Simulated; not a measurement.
# Rb3Cl6Sc, r2SCAN: a self-consistent calculation at fixed positions

Program: an electronic-structure code (development build), plane waves with its own PAW datasets. The cell is strained, with displaced atoms. It was generated, and needn't be a real material.

## Input

Lengths are in Å, energies in eV and positions fractional. Keys for the starting density, mixing and convergence are left out.

```yaml
crystal:
  lattice:
    - [0.103808, 5.368914, 5.241895]
    - [5.298082, 0.133232, 5.21247]
    - [5.35035, 5.391758, 0.080964]
  atoms:
    - { symbol: Rb, position: [0.232111, 0.253005, 0.269532] }
    - { symbol: Rb, position: [0.741239, 0.746121, 0.753123] }
    - { symbol: Rb, position: [0.492261, 0.487488, 0.516321] }
    - { symbol: Cl, position: [0.220852, 0.777198, 0.774562] }
    - { symbol: Cl, position: [0.775059, 0.21664, 0.756538] }
    - { symbol: Cl, position: [0.76801, 0.215944, 0.23413] }
    - { symbol: Cl, position: [0.215208, 0.776671, 0.231489] }
    - { symbol: Cl, position: [0.757063, 0.781621, 0.242744] }
    - { symbol: Cl, position: [0.2454, 0.204659, 0.774386] }
    - { symbol: Sc, position: [0.973803, 0.992248, 0.017849] }
kpoints:
  mp_grid: { grid: [3, 3, 3], shift: [0.0, 0.5, 0.5] }
magnetization:
  spin_polarized: false
scf:
  occupations: { method: methfessel_paxton, width: 0.0302 }
  lower_state_search: "off"
hamiltonian:
  pseudopotentials: { kind: paw }
  xc: r2scan
basis:
  ecutwfc: 500
```

## Result

- Free energy: -18498.0158 eV per cell, -1849.8016 eV per atom (its zero depends on the PAW datasets)
- Energy extrapolated to zero smearing: -18498.0158 eV per cell
- Valence electrons: 80
- k-points at the start of the run: 14
- Spin: not polarised

Electrons near each atom are the smooth valence density's integral over a sphere (radii in Å: Rb 1.40, Cl 1.28, Sc 1.40). The spheres may overlap, only waves up to 11 Å⁻¹ are summed, and the values aren't ionic charges.

| Atom | Electrons |
|---|---|
| Rb 1 | 7.43 |
| Rb 2 | 7.43 |
| Rb 3 | 7.60 |
| Cl 4 | 6.30 |
| Cl 5 | 6.30 |
| Cl 6 | 6.32 |
| Cl 7 | 6.29 |
| Cl 8 | 6.36 |
| Cl 9 | 6.30 |
| Sc 10 | 9.91 |

Long-wave Fourier components of the smooth valence density, as its integral over the cell times exp(-iG·r), in electrons:

| h k l | d, Å | Re | Im |
|---|---|---|---|
| 1 1 1 | 6.191 | 7.75 | 0.80 |
| 0 0 1 | 6.065 | 4.89 | -0.22 |
| 1 0 0 | 6.033 | 6.73 | 1.19 |
| 0 1 0 | 5.988 | 9.11 | 0.08 |
| 1 0 1 | 5.311 | 14.0 | -1.45 |
| 0 1 1 | 5.270 | 14.0 | 0.81 |
| 1 1 0 | 5.186 | 13.7 | 2.39 |
| 1 1 2 | 3.797 | 14.5 | -2.95 |
| 2 1 1 | 3.750 | 14.2 | 3.13 |
| 1 2 1 | 3.714 | 15.0 | 2.18 |
| 1 -1 0 | 3.687 | 14.7 | 0.88 |
| 1 0 -1 | 3.679 | 13.7 | 3.37 |
| 0 1 -1 | 3.672 | 14.4 | 2.64 |
| 2 1 2 | 3.241 | 0.78 | 0.67 |

This state isn't known to be the ground state.
